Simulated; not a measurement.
# K4P2Se8Au2, r2SCAN: a self-consistent calculation at fixed positions

Program: an electronic-structure code (development build), plane waves with its own PAW datasets. The cell is a slab in vacuum. It was generated, and needn't be a real material.

## Input

Lengths are in Å, energies in eV and positions fractional. Keys for the starting density, mixing and convergence are left out.

```yaml
crystal:
  lattice:
    - [6.488504, 0.0, 0.0]
    - [-0.001435, -6.727241, 0.0]
    - [0.0, 0.0, 24.6913202]
  atoms:
    - { symbol: K, position: [0.583468, 0.25851, 0.38325202] }
    - { symbol: K, position: [0.474507, 0.744792, 0.51678612] }
    - { symbol: P, position: [0.781534, 0.219169, 0.54956512] }
    - { symbol: P, position: [0.251215, 0.753734, 0.34425053] }
    - { symbol: Se, position: [0.726899, 0.25172, 0.63998614] }
    - { symbol: Se, position: [0.377982, 0.735701, 0.64556981] }
    - { symbol: Se, position: [0.087727, 0.010575, 0.35927046] }
    - { symbol: Se, position: [0.935933, 0.502688, 0.54173737] }
    - { symbol: Se, position: [0.956703, 0.001153, 0.53940179] }
    - { symbol: Se, position: [0.106727, 0.492724, 0.35757535] }
    - { symbol: Au, position: [0.021134, 0.490343, 0.44454406] }
    - { symbol: Au, position: [0.014235, 0.007026, 0.4480217] }
    - { symbol: K, position: [0.243517, 0.230622, 0.62271396] }
    - { symbol: K, position: [0.832037, 0.749502, 0.65574947] }
    - { symbol: Se, position: [0.525714, 0.232619, 0.51884558] }
    - { symbol: Se, position: [0.535791, 0.75921, 0.38107738] }
kpoints:
  mp_grid: { grid: [3, 3, 1], shift: [0.0, 0.5, 0.0] }
magnetization:
  spin_polarized: false
scf:
  occupations: { method: fermi_dirac, width: 0.0238 }
  lower_state_search: "off"
hamiltonian:
  pseudopotentials: { kind: paw }
  xc: r2scan
efield:
  axis: 3
  dipole_correction: true
basis:
  ecutwfc: 500
```

## Result

- Free energy: -77843.8950 eV per cell, -4865.2434 eV per atom (its zero depends on the PAW datasets)
- Energy extrapolated to zero smearing: -77843.8806 eV per cell
- Valence electrons: 212
- k-points at the start of the run: 5
- Spin: not polarised

Electrons near each atom are the smooth valence density's integral over a sphere (radii in Å: K 1.40, P 1.39, Se 1.40, Au 1.40). The spheres may overlap, only waves up to 11 Å⁻¹ are summed, and the values aren't ionic charges.

| Atom | Electrons |
|---|---|
| K 1 | 7.82 |
| K 2 | 7.83 |
| P 3 | 6.69 |
| P 4 | 5.54 |
| Se 5 | 15.07 |
| Se 6 | 14.85 |
| Se 7 | 15.53 |
| Se 8 | 15.28 |
| Se 9 | 15.79 |
| Se 10 | 15.62 |
| Au 11 | 18.04 |
| Au 12 | 18.12 |
| K 13 | 7.86 |
| K 14 | 7.83 |
| Se 15 | 15.66 |
| Se 16 | 15.22 |

Long-wave Fourier components of the smooth valence density, as its integral over the cell times exp(-iG·r), in electrons:

| h k l | d, Å | Re | Im |
|---|---|---|---|
| 0 0 1 | 24.691 | -168 | -7.24 |
| 0 0 2 | 12.346 | 67.2 | 11.5 |
| 0 0 3 | 8.230 | 21.1 | -10.0 |
| 0 1 0 | 6.727 | 2.01 | -2.91 |
| 0 1 1 | 6.491 | 4.53 | 7.05 |
| 0 1 -1 | 6.491 | -9.35 | 7.65 |
| 1 0 0 | 6.489 | 34.2 | 0.49 |
| 1 0 1 | 6.275 | -50.6 | -21.9 |
| 1 0 -1 | 6.275 | -11.7 | 13.4 |
| 0 0 4 | 6.173 | -46.6 | 1.58 |
| 0 1 2 | 5.907 | -9.15 | -15.5 |
| 0 1 -2 | 5.907 | 15.5 | -15.9 |
| 1 0 2 | 5.744 | 48.5 | 34.9 |
| 1 0 -2 | 5.744 | -0.72 | -10.7 |

This state isn't known to be the ground state.
